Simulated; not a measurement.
# Sn2Nb2Rh2, PBE: a self-consistent calculation at fixed positions

Program: an electronic-structure code (development build), plane waves with its own PAW datasets. The cell is strained, with displaced atoms. It was generated, and needn't be a real material.

## Input

Lengths are in Å, energies in eV and positions fractional. Keys for the starting density, mixing and convergence are left out.

```yaml
crystal:
  lattice:
    - [-3.039534, 6.113945, 3.095274]
    - [3.166234, 0.04875, 3.124473]
    - [3.207275, 3.136989, 0.007709]
  atoms:
    - { symbol: Sn, position: [0.124067, 0.403229, 0.253612] }
    - { symbol: Sn, position: [0.640571, 0.878193, 0.281964] }
    - { symbol: Nb, position: [0.993812, 0.011696, 0.977298] }
    - { symbol: Nb, position: [0.501677, 0.519252, 0.984883] }
    - { symbol: Rh, position: [0.256233, 0.767894, 0.481042] }
    - { symbol: Rh, position: [0.756182, 0.232588, 0.497661] }
kpoints:
  mp_grid: { grid: [3, 5, 5], shift: [0.0, 0.5, 0.5] }
magnetization:
  spin_polarized: false
scf:
  occupations: { method: fermi_dirac }
  lower_state_search: "off"
hamiltonian:
  pseudopotentials: { kind: paw }
  xc: pbe
basis:
  ecutwfc: 420
```

## Result

- Free energy: -33956.0476 eV per cell, -5659.3413 eV per atom (its zero depends on the PAW datasets)
- Energy extrapolated to zero smearing: -33955.9342 eV per cell
- Valence electrons: 88
- k-points at the start of the run: 38
- Spin: not polarised

Electrons near each atom are the smooth valence density's integral over a sphere (radii in Å: Sn 1.40, Nb 1.40, Rh 1.40). The spheres may overlap, only waves up to 11 Å⁻¹ are summed, and the values aren't ionic charges.

| Atom | Electrons |
|---|---|
| Sn 1 | 12.78 |
| Sn 2 | 12.85 |
| Nb 3 | 11.33 |
| Nb 4 | 11.23 |
| Rh 5 | 16.19 |
| Rh 6 | 16.31 |

Long-wave Fourier components of the smooth valence density, as the integral over the cell of the density times exp(-iG·r), in electrons:

| h k l | d, Å | Re | Im |
|---|---|---|---|
| 1 0 0 | 7.096 | 0.95 | 1.43 |
| 0 1 1 | 3.833 | -1.66 | 0.61 |
| 1 0 1 | 3.764 | 0.22 | -1.45 |
| 0 1 0 | 3.754 | 1.89 | 1.58 |
| 1 1 1 | 3.645 | -3.60 | 18.2 |
| 0 0 1 | 3.634 | -10.6 | -18.4 |
| 1 -1 0 | 3.570 | -9.30 | 21.1 |
| 2 0 0 | 3.548 | -10.1 | -16.0 |
| 1 -1 -1 | 3.154 | 19.5 | -5.26 |
| 1 1 0 | 3.113 | 19.1 | 0.43 |
| 2 0 1 | 3.083 | 19.4 | 5.18 |
| 1 0 -1 | 2.880 | 1.53 | -0.46 |
| 2 1 1 | 2.861 | 0.34 | 2.82 |
| 2 -1 0 | 2.821 | -4.31 | 2.45 |

This state isn't known to be the ground state.
